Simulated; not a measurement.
# PrNi, r2SCAN: a self-consistent calculation at fixed positions

Program: an electronic-structure code (development build), plane waves with its own PAW datasets. The cell is a known structure type with other elements put in, at an estimated volume. It was generated, and needn't be a real material.

## Input

Lengths are in Å, energies in eV and positions fractional. Keys for the starting density, mixing and convergence are left out.

```yaml
crystal:
  lattice:
    - [0.0, 2.808459, 2.808459]
    - [2.808459, 0.0, 2.808459]
    - [2.808459, 2.808459, 0.0]
  atoms:
    - { symbol: Pr, position: [0.0, 0.0, 0.0] }
    - { symbol: Ni, position: [0.5, 0.5, 0.5] }
kpoints:
  mp_grid: { grid: [6, 6, 6], shift: [0.0, 0.0, 0.0] }
magnetization:
  spin_polarized: false
scf:
  occupations: { method: cold, width: 0.0816 }
hamiltonian:
  pseudopotentials: { kind: paw }
  xc: r2scan
basis:
  ecutwfc: 500
```

## Result

- Free energy: -12792.8278 eV per cell, -6396.4139 eV per atom (its zero depends on the PAW datasets)
- Energy extrapolated to zero smearing: -12792.8243 eV per cell
- Valence electrons: 31
- k-points at the start of the run: 112 (the crystal's symmetry wasn't imposed)
- Spin: not polarised

Electrons near each atom are the smooth valence density's integral over a sphere (radii in Å: Pr 1.40, Ni 1.38). The spheres may overlap, only waves up to 11 Å⁻¹ are summed, and the values aren't ionic charges.

| Atom | Electrons |
|---|---|
| Pr 1 | 10.49 |
| Ni 2 | 17.63 |

Long-wave Fourier components of the smooth valence density, as its integral over the cell times exp(-iG·r), in electrons:

| h k l | d, Å | Re | Im |
|---|---|---|---|
| 1 1 1 | 3.243 | -7.98 | 0.00 |
| 0 0 1 | 3.243 | -7.98 | 0.00 |
| 0 1 0 | 3.243 | -8.00 | 0.00 |
| 1 0 0 | 3.243 | -7.98 | 0.00 |
| 0 1 1 | 2.808 | 18.2 | 0.00 |
| 1 0 1 | 2.808 | 18.2 | 0.00 |
| 1 1 0 | 2.808 | 18.2 | 0.00 |
| 1 1 2 | 1.986 | 12.7 | 0.00 |
| 1 2 1 | 1.986 | 12.7 | 0.00 |
| 1 -1 0 | 1.986 | 12.7 | 0.00 |
| 2 1 1 | 1.986 | 12.7 | 0.00 |
| 0 1 -1 | 1.986 | 12.7 | 0.00 |
| 1 0 -1 | 1.986 | 12.7 | 0.00 |
| 2 2 1 | 1.694 | -7.72 | 0.00 |

This state isn't known to be the ground state.
